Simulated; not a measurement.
# Ti16Na8, r2SCAN: a self-consistent calculation at fixed positions

Program: an electronic-structure code (development build), plane waves with its own PAW datasets. The cell is disordered. It was generated, and needn't be a real material.

## Input

Lengths are in Å, energies in eV and positions fractional. Keys for the starting density, mixing and convergence are left out.

```yaml
crystal:
  lattice:
    - [7.871239, 1.18573, -0.907063]
    - [-0.173096, 8.555936, 1.187589]
    - [0.432281, 0.45376, 6.19244]
  atoms:
    - { symbol: Ti, position: [0.633766, 0.48385, 0.929636] }
    - { symbol: Ti, position: [0.510521, 0.438361, 0.428036] }
    - { symbol: Ti, position: [0.763044, 0.851474, 0.766524] }
    - { symbol: Ti, position: [0.451954, 0.756029, 0.790062] }
    - { symbol: Ti, position: [0.895955, 0.271266, 0.977751] }
    - { symbol: Ti, position: [0.09138, 0.790053, 0.701618] }
    - { symbol: Ti, position: [0.662326, 0.667687, 0.518814] }
    - { symbol: Ti, position: [0.535945, 0.231379, 0.173489] }
    - { symbol: Ti, position: [0.308617, 0.645639, 0.146684] }
    - { symbol: Ti, position: [0.983045, 0.629592, 0.057541] }
    - { symbol: Ti, position: [0.55513, 0.931946, 0.048923] }
    - { symbol: Ti, position: [0.789461, 0.155821, 0.650951] }
    - { symbol: Ti, position: [0.531266, 0.963764, 0.453228] }
    - { symbol: Ti, position: [0.911795, 0.007303, 0.361668] }
    - { symbol: Ti, position: [0.22823, 0.15252, 0.008881] }
    - { symbol: Ti, position: [0.264797, 0.02467, 0.659534] }
    - { symbol: Na, position: [0.821419, 0.393366, 0.316384] }
    - { symbol: Na, position: [0.206612, 0.485675, 0.838931] }
    - { symbol: Na, position: [0.225256, 0.894076, 0.317677] }
    - { symbol: Na, position: [0.236564, 0.352893, 0.268449] }
    - { symbol: Na, position: [0.068854, 0.287683, 0.627847] }
    - { symbol: Na, position: [0.98474, 0.595342, 0.484025] }
    - { symbol: Na, position: [0.481592, 0.205827, 0.763187] }
    - { symbol: Na, position: [0.992458, 0.972092, 0.969613] }
kpoints:
  mp_grid: { grid: [3, 2, 3], shift: [0.5, 0.5, 0.5] }
magnetization:
  spin_polarized: false
scf:
  occupations: { method: fermi_dirac, width: 0.1156 }
  lower_state_search: "off"
hamiltonian:
  pseudopotentials: { kind: paw }
  xc: r2scan
basis:
  ecutwfc: 500
```

## Result

- Free energy: -51948.7286 eV per cell, -2164.5304 eV per atom (its zero depends on the PAW datasets)
- Energy extrapolated to zero smearing: -51948.0414 eV per cell
- Valence electrons: 264
- k-points at the start of the run: 9
- Spin: not polarised

Electrons near each atom are the smooth valence density's integral over a sphere (radii in Å: Ti 1.40, Na 1.40). The spheres may overlap, only waves up to 11 Å⁻¹ are summed, and the values aren't ionic charges.

| Atom | Electrons |
|---|---|
| Ti 1 | 10.90 |
| Ti 2 | 10.93 |
| Ti 3 | 11.19 |
| Ti 4 | 11.25 |
| Ti 5 | 10.96 |
| Ti 6 | 11.10 |
| Ti 7 | 10.99 |
| Ti 8 | 10.99 |
| Ti 9 | 10.89 |
| Ti 10 | 10.89 |
| Ti 11 | 10.88 |
| Ti 12 | 10.98 |
| Ti 13 | 11.17 |
| Ti 14 | 10.79 |
| Ti 15 | 10.98 |
| Ti 16 | 11.10 |
| Na 17 | 8.79 |
| Na 18 | 8.70 |
| Na 19 | 8.78 |
| Na 20 | 8.75 |
| Na 21 | 8.77 |
| Na 22 | 8.63 |
| Na 23 | 8.84 |
| Na 24 | 8.91 |

Long-wave Fourier components of the smooth valence density, as its integral over the cell times exp(-iG·r), in electrons:

| h k l | d, Å | Re | Im |
|---|---|---|---|
| 0 1 0 | 8.389 | 12.2 | -1.17 |
| 1 0 0 | 7.948 | -4.09 | 0.00 |
| 1 1 0 | 6.154 | 2.12 | -2.43 |
| 0 0 1 | 6.078 | 5.14 | 13.1 |
| 0 1 1 | 5.511 | -16.2 | 7.41 |
| 1 -1 0 | 5.450 | -4.50 | -2.45 |
| 1 0 -1 | 4.970 | 7.30 | -15.8 |
| 1 0 1 | 4.698 | -2.07 | -6.19 |
| 1 1 1 | 4.586 | 8.75 | -1.99 |
| 0 1 -1 | 4.489 | 6.00 | -20.2 |
| 1 -1 -1 | 4.473 | 4.20 | -4.36 |
| 0 2 0 | 4.195 | 1.39 | 5.03 |
| 1 1 -1 | 4.103 | -4.57 | 10.5 |
| 2 0 0 | 3.974 | 13.6 | -8.06 |

This state isn't known to be the ground state.
